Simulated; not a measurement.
# Cu4Li6Sn2, r2SCAN with spin-orbit coupling: a self-consistent calculation at fixed positions

Program: an electronic-structure code (development build), plane waves with its own PAW datasets. The cell is a known structure type with other elements put in, at an estimated volume. It was generated, and needn't be a real material.

## Input

Lengths are in Å, energies in eV and positions fractional. Keys for the starting density, mixing and convergence are left out.

```yaml
crystal:
  lattice:
    - [6.181253, 0.0, 0.0]
    - [3.090627, -5.359471, 0.0]
    - [2.055859, 0.0, -5.841178]
  atoms:
    - { symbol: Cu, position: [0.243, 0.4874, 0.5016] }
    - { symbol: Cu, position: [0.7304, 0.5126, 0.0016] }
    - { symbol: Cu, position: [0.3872, 0.175, 0.0181] }
    - { symbol: Cu, position: [0.5622, 0.825, 0.5181] }
    - { symbol: Li, position: [0.7767, 0.1556, 0.8877] }
    - { symbol: Li, position: [0.9323, 0.8444, 0.3877] }
    - { symbol: Li, position: [0.5968, 0.5242, 0.3821] }
    - { symbol: Li, position: [0.121, 0.4758, 0.8821] }
    - { symbol: Li, position: [0.4684, 0.819, 0.8815] }
    - { symbol: Li, position: [0.2874, 0.181, 0.3815] }
    - { symbol: Sn, position: [0.0898, 0.8204, 0.0] }
    - { symbol: Sn, position: [0.9102, 0.1796, 0.5] }
kpoints:
  mp_grid: { grid: [4, 4, 3], shift: [0.0, 0.5, 0.0] }
magnetization:
  noncollinear: true
  spin_orbit: true
scf:
  occupations: { method: fermi_dirac }
hamiltonian:
  pseudopotentials: { kind: paw_fr }
  xc: r2scan
basis:
  ecutwfc: 500
```

## Result

- Free energy: -39792.6744 eV per cell, -3316.0562 eV per atom (its zero depends on the PAW datasets)
- Energy extrapolated to zero smearing: -39792.5951 eV per cell
- Valence electrons: 122
- k-points at the start of the run: 16
- Spin: spinor wavefunctions, with every site's spin moment under 0.01 μB

Electrons near each atom are the smooth valence density's integral over a sphere (radii in Å: Cu 1.40, Li 1.40, Sn 1.40). The spheres may overlap, only waves up to 11 Å⁻¹ are summed, and the values aren't ionic charges.

| Atom | Electrons |
|---|---|
| Cu 1 | 18.35 |
| Cu 2 | 18.35 |
| Cu 3 | 18.37 |
| Cu 4 | 18.37 |
| Li 5 | 3.46 |
| Li 6 | 3.46 |
| Li 7 | 3.55 |
| Li 8 | 3.55 |
| Li 9 | 3.75 |
| Li 10 | 3.75 |
| Sn 11 | 12.36 |
| Sn 12 | 12.36 |

Long-wave Fourier components of the smooth valence density, as its integral over the cell times exp(-iG·r), in electrons:

| h k l | d, Å | Re | Im |
|---|---|---|---|
| 0 1 0 | 5.359 | -9.02 | 0.00 |
| 1 0 0 | 5.122 | -11.8 | -4.49 |
| 1 1 0 | 5.122 | -11.8 | -4.49 |
| 1 0 1 | 4.568 | -1.73 | 4.72 |
| 1 1 1 | 4.568 | 1.73 | -4.72 |
| 0 1 1 | 3.949 | -3.15 | -8.38 |
| 0 1 -1 | 3.949 | 3.15 | -8.38 |
| 1 0 -1 | 3.392 | 1.59 | 5.57 |
| 1 1 -1 | 3.392 | -1.59 | -5.57 |
| 1 -1 0 | 3.046 | 4.95 | 1.97 |
| 1 2 0 | 3.046 | 4.95 | 1.97 |
| 1 0 2 | 2.932 | -12.4 | 1.39 |
| 1 1 2 | 2.932 | -12.4 | 1.39 |
| 0 0 2 | 2.921 | 73.9 | 3.66 |

This state isn't known to be the ground state.
